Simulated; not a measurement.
# Sr6Ga2N6, r2SCAN: a self-consistent calculation at fixed positions

Program: an electronic-structure code (development build), plane waves with its own PAW datasets. The cell is strained, with displaced atoms. It was generated, and needn't be a real material.

## Input

Lengths are in Å, energies in eV and positions fractional. Keys for the starting density, mixing and convergence are left out.

```yaml
crystal:
  lattice:
    - [7.613011, -0.004209, 0.014198]
    - [-3.810151, 6.624412, -0.005744]
    - [0.010128, 0.001116, 5.439957]
  atoms:
    - { symbol: Sr, position: [0.357891, 0.277047, 0.247749] }
    - { symbol: Sr, position: [0.054117, 0.350214, 0.756408] }
    - { symbol: Sr, position: [0.720394, 0.078472, 0.255196] }
    - { symbol: Sr, position: [0.635407, 0.713203, 0.738831] }
    - { symbol: Sr, position: [0.940209, 0.649122, 0.262319] }
    - { symbol: Sr, position: [0.277181, 0.938868, 0.759296] }
    - { symbol: Ga, position: [0.340774, 0.668279, 0.245029] }
    - { symbol: Ga, position: [0.663388, 0.333861, 0.747756] }
    - { symbol: "N", position: [0.107526, 0.409434, 0.236985] }
    - { symbol: "N", position: [0.691153, 0.093771, 0.743579] }
    - { symbol: "N", position: [0.597415, 0.672727, 0.256664] }
    - { symbol: "N", position: [0.91813, 0.602537, 0.764253] }
    - { symbol: "N", position: [0.298989, 0.90347, 0.258643] }
    - { symbol: "N", position: [0.385053, 0.307179, 0.761056] }
kpoints:
  mp_grid: { grid: [3, 3, 4], shift: [0.5, 0.5, 0.5] }
magnetization:
  spin_polarized: false
scf:
  occupations: { method: fermi_dirac }
  lower_state_search: "off"
hamiltonian:
  pseudopotentials: { kind: paw }
  xc: r2scan
basis:
  ecutwfc: 500
```

## Result

- Free energy: -31230.7884 eV per cell, -2230.7706 eV per atom (its zero depends on the PAW datasets)
- Energy extrapolated to zero smearing: -31230.7879 eV per cell
- Valence electrons: 116
- k-points at the start of the run: 18
- Spin: not polarised

Electrons near each atom are the smooth valence density's integral over a sphere (radii in Å: Sr 1.40, Ga 1.40, N 1.02). The spheres may overlap, only waves up to 11 Å⁻¹ are summed, and the values aren't ionic charges.

| Atom | Electrons |
|---|---|
| Sr 1 | 8.12 |
| Sr 2 | 8.16 |
| Sr 3 | 8.06 |
| Sr 4 | 8.08 |
| Sr 5 | 8.15 |
| Sr 6 | 8.12 |
| Ga 7 | 12.78 |
| Ga 8 | 12.57 |
| N 9 | 4.79 |
| N 10 | 4.76 |
| N 11 | 4.74 |
| N 12 | 4.72 |
| N 13 | 4.76 |
| N 14 | 4.73 |

Long-wave Fourier components of the smooth valence density, as the integral over the cell of the density times exp(-iG·r), in electrons:

| h k l | d, Å | Re | Im |
|---|---|---|---|
| 0 1 0 | 6.622 | -13.9 | -0.72 |
| 1 -1 0 | 6.604 | -13.4 | -0.84 |
| 1 0 0 | 6.597 | -13.5 | -1.03 |
| 0 0 1 | 5.440 | 0.19 | -0.02 |
| 1 -1 1 | 4.205 | 17.3 | 0.06 |
| 0 1 1 | 4.204 | 17.9 | -0.37 |
| 1 0 1 | 4.204 | -17.8 | -1.27 |
| 0 1 -1 | 4.203 | -19.3 | -1.48 |
| 1 -1 -1 | 4.192 | -17.8 | 0.35 |
| 1 0 -1 | 4.190 | 18.9 | -2.57 |
| 1 -2 0 | 3.821 | -4.34 | -1.61 |
| 1 1 0 | 3.817 | -2.90 | -0.31 |
| 2 -1 0 | 3.807 | -7.50 | -1.76 |
| 0 2 0 | 3.311 | -15.2 | -1.94 |

This state isn't known to be the ground state.
